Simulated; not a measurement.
# Hg2LuSi2, r2SCAN: a self-consistent calculation at fixed positions

Program: an electronic-structure code (development build), plane waves with its own PAW datasets. The cell is a known structure type with other elements put in, then strained and with its atoms displaced. It was generated, and needn't be a real material.

## Input

Lengths are in Å, energies in eV and positions fractional. Keys for the starting density, mixing and convergence are left out.

```yaml
crystal:
  lattice:
    - [4.292302, 0.044104, -0.020479]
    - [-2.107956, 3.758823, 0.000144]
    - [-0.032565, -0.018537, 6.994488]
  atoms:
    - { symbol: Hg, position: [0.322979, 0.668021, 0.62558] }
    - { symbol: Hg, position: [0.669681, 0.339577, 0.361678] }
    - { symbol: Lu, position: [0.018399, 0.98914, 0.984976] }
    - { symbol: Si, position: [0.307107, 0.638769, 0.260756] }
    - { symbol: Si, position: [0.634056, 0.29953, 0.739443] }
kpoints:
  mp_grid: { grid: [5, 5, 3], shift: [0.0, 0.0, 0.5] }
magnetization:
  spin_polarized: false
scf:
  occupations: { method: fermi_dirac, width: 0.0602 }
  lower_state_search: "off"
hamiltonian:
  pseudopotentials: { kind: paw }
  xc: r2scan
basis:
  ecutwfc: 500
```

## Result

- Free energy: -43677.0525 eV per cell, -8735.4105 eV per atom (its zero depends on the PAW datasets)
- Energy extrapolated to zero smearing: -43677.0375 eV per cell
- Valence electrons: 73
- k-points at the start of the run: 38
- Spin: not polarised

Electrons near each atom are the smooth valence density's integral over a sphere (radii in Å: Hg 1.40, Lu 1.40, Si 1.40). The spheres may overlap, only waves up to 11 Å⁻¹ are summed, and the values aren't ionic charges.

| Atom | Electrons |
|---|---|
| Hg 1 | 18.78 |
| Hg 2 | 18.77 |
| Lu 3 | 22.69 |
| Si 4 | 3.39 |
| Si 5 | 3.38 |

Long-wave Fourier components of the smooth valence density, as its integral over the cell times exp(-iG·r), in electrons:

| h k l | d, Å | Re | Im |
|---|---|---|---|
| 0 0 1 | 6.994 | -2.15 | 1.18 |
| 0 1 0 | 3.780 | 2.38 | 1.30 |
| 1 0 0 | 3.765 | 3.64 | -2.90 |
| 1 -1 0 | 3.700 | 1.80 | -4.20 |
| 0 0 2 | 3.497 | 12.7 | 3.31 |
| 0 1 -1 | 3.333 | 42.2 | -2.67 |
| 1 0 -1 | 3.330 | 10.9 | -3.17 |
| 0 1 1 | 3.318 | 12.5 | 3.26 |
| 1 0 1 | 3.300 | 41.6 | 0.80 |
| 1 -1 -1 | 3.278 | 41.2 | -4.76 |
| 1 -1 1 | 3.263 | 12.8 | -2.27 |
| 1 0 -2 | 2.576 | 35.3 | -5.70 |
| 0 1 -2 | 2.574 | -1.32 | 0.11 |
| 0 1 2 | 2.561 | 34.7 | 5.13 |

This state isn't known to be the ground state.
